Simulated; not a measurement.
# S4F4Ce4, r2SCAN +U: a self-consistent calculation at fixed positions

Program: an electronic-structure code (development build), plane waves with its own PAW datasets. The cell is a known structure type with other elements put in, at an estimated volume. It was generated, and needn't be a real material.

## Input

Lengths are in Å, energies in eV and positions fractional. Keys for the starting density, mixing and convergence are left out.

```yaml
crystal:
  lattice:
    - [3.9007234, 3.9007234, 0.0]
    - [0.0, 3.9007234, 6.97999038]
    - [3.9007234, 0.0, 6.97999038]
  atoms:
    - { symbol: S, position: [0.4275, 0.8225, 0.8225] }
    - { symbol: S, position: [0.9275, 0.3225, 0.3225] }
    - { symbol: S, position: [0.0725, 0.6775, 0.6775] }
    - { symbol: S, position: [0.5725, 0.1775, 0.1775] }
    - { symbol: F, position: [0.0, 0.25, 0.75] }
    - { symbol: F, position: [0.5, 0.75, 0.25] }
    - { symbol: F, position: [0.0, 0.75, 0.25] }
    - { symbol: F, position: [0.5, 0.25, 0.75] }
    - { symbol: Ce, position: [0.13525, 0.11475, 0.11475], spin: 1.0 }
    - { symbol: Ce, position: [0.63525, 0.61475, 0.61475], spin: -1.0 }
    - { symbol: Ce, position: [0.36475, 0.38525, 0.38525], spin: 1.0 }
    - { symbol: Ce, position: [0.86475, 0.88525, 0.88525], spin: -1.0 }
kpoints:
  mp_grid: { grid: [4, 4, 4], shift: [0.0, 0.5, 0.5] }
magnetization:
  spin_polarized: true
scf:
  occupations: { method: fermi_dirac, width: 0.0749 }
hamiltonian:
  pseudopotentials: { kind: paw }
  xc: r2scan
  hubbard:
    projectors: all-electron-ortho-atomic
    sites: [{ species: Ce, l: f, u: 6.24, j: 0.85 }]
basis:
  ecutwfc: 500
```

## Result

- Free energy: -33247.8441 eV per cell, -2770.6537 eV per atom (its zero depends on the PAW datasets)
- Energy extrapolated to zero smearing: -33247.8441 eV per cell
- Valence electrons: 100
- k-points at the start of the run: 17
- Spin: collinear
- Total spin moment of the cell: about 0.0 μB

Electrons near each atom are the smooth valence density's integral over a sphere (radii in Å: S 1.32, F 0.96, Ce 1.40). The spheres may overlap, only waves up to 11 Å⁻¹ are summed, and the values aren't ionic charges. The spin moments are the program's own, from other spheres that don't overlap.

| Atom | Electrons | Spin moment, μB |
|---|---|---|
| S 1 | 5.51 | 0.00 |
| S 2 | 5.51 | 0.00 |
| S 3 | 5.51 | 0.00 |
| S 4 | 5.51 | 0.00 |
| F 5 | 6.77 | 0.00 |
| F 6 | 6.77 | 0.00 |
| F 7 | 6.77 | 0.00 |
| F 8 | 6.77 | 0.00 |
| Ce 9 | 9.23 | 0.96 |
| Ce 10 | 9.23 | -0.96 |
| Ce 11 | 9.23 | 0.96 |
| Ce 12 | 9.23 | -0.96 |

Long-wave Fourier components of the smooth valence density, as its integral over the cell times exp(-iG·r), in electrons:

| h k l | d, Å | Re | Im |
|---|---|---|---|
| 0 1 1 | 6.980 | 18.8 | 0.00 |
| 0 2 2 | 3.490 | -2.06 | 0.00 |
| 1 0 -1 | 3.405 | 11.4 | 0.00 |
| 1 1 2 | 3.405 | -11.4 | 0.00 |
| 1 2 1 | 3.405 | -11.4 | 0.00 |
| 1 -1 0 | 3.405 | 11.4 | 0.00 |
| 0 1 -1 | 2.758 | 4.04 | 0.00 |
| 2 1 1 | 2.758 | -3.98 | 0.00 |
| 1 2 3 | 2.601 | -11.4 | 0.00 |
| 1 -1 -2 | 2.601 | 11.4 | 0.00 |
| 1 3 2 | 2.601 | -11.4 | 0.00 |
| 1 -2 -1 | 2.601 | 11.4 | 0.00 |
| 0 0 2 | 2.565 | -23.1 | 0.00 |
| 2 0 0 | 2.565 | 23.1 | 0.00 |

This state isn't known to be the ground state. An open f shell has many self-consistent states, and a run often ends in a higher one.
